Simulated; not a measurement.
# Eu2Pd4, a composed functional: a self-consistent calculation at fixed positions

Program: an electronic-structure code (development build), plane waves with its own PAW datasets. The cell is a known structure type with other elements put in, at an estimated volume. It was generated, and needn't be a real material.

## Input

Lengths are in Å, energies in eV and positions fractional. Keys for the starting density, mixing and convergence are left out.

```yaml
crystal:
  lattice:
    - [0.0, 3.810226, 3.810226]
    - [3.810226, 0.0, 3.810226]
    - [3.810226, 3.810226, 0.0]
  atoms:
    - { symbol: Eu, position: [0.0, 0.0, 0.0] }
    - { symbol: Eu, position: [0.25, 0.25, 0.25] }
    - { symbol: Pd, position: [0.625, 0.625, 0.625] }
    - { symbol: Pd, position: [0.125, 0.625, 0.625] }
    - { symbol: Pd, position: [0.625, 0.625, 0.125] }
    - { symbol: Pd, position: [0.625, 0.125, 0.625] }
kpoints:
  mp_grid: { grid: [4, 4, 4], shift: [0, 0, 0] }
magnetization:
  spin_polarized: false
scf:
  occupations: { method: cold, width: 0.1369 }
hamiltonian:
  pseudopotentials: { kind: paw }
  xc:
    exchange: pbe
    correlation: pbe
    exx: { coeff: 0.247, omega: 0.202 }
basis:
  ecutwfc: 420
```

## Result

- Free energy: -45427.1046 eV per cell, -7571.1841 eV per atom (its zero depends on the PAW datasets)
- Energy extrapolated to zero smearing: -45427.1046 eV per cell
- Valence electrons: 106
- k-points at the start of the run: 8
- Spin: not polarised

Electrons near each atom are the smooth valence density's integral over a sphere (radii in Å: Eu 1.40, Pd 1.40). The spheres may overlap, only waves up to 11 Å⁻¹ are summed, and the values aren't ionic charges.

| Atom | Electrons |
|---|---|
| Eu 1 | 14.62 |
| Eu 2 | 14.62 |
| Pd 3 | 17.49 |
| Pd 4 | 17.49 |
| Pd 5 | 17.49 |
| Pd 6 | 17.49 |

Long-wave Fourier components of the smooth valence density, as its integral over the cell times exp(-iG·r), in electrons:

| h k l | d, Å | Re | Im |
|---|---|---|---|
| 0 0 1 | 4.400 | -8.26 | 8.26 |
| 0 1 0 | 4.400 | -8.27 | 8.27 |
| 1 0 0 | 4.400 | -8.27 | 8.27 |
| 1 1 1 | 4.400 | -8.27 | -8.27 |
| 0 1 -1 | 2.694 | 17.0 | 0.00 |
| 1 0 -1 | 2.694 | 17.0 | 0.00 |
| 1 1 2 | 2.694 | 17.0 | 0.00 |
| 1 -1 0 | 2.694 | 17.0 | 0.00 |
| 1 2 1 | 2.694 | 17.0 | 0.00 |
| 2 1 1 | 2.694 | 17.0 | 0.00 |
| 0 1 2 | 2.298 | 19.8 | 19.8 |
| 0 2 1 | 2.298 | 19.8 | 19.8 |
| 1 0 2 | 2.298 | 19.8 | 19.8 |
| 1 1 -1 | 2.298 | 19.8 | -19.8 |

This state isn't known to be the ground state.
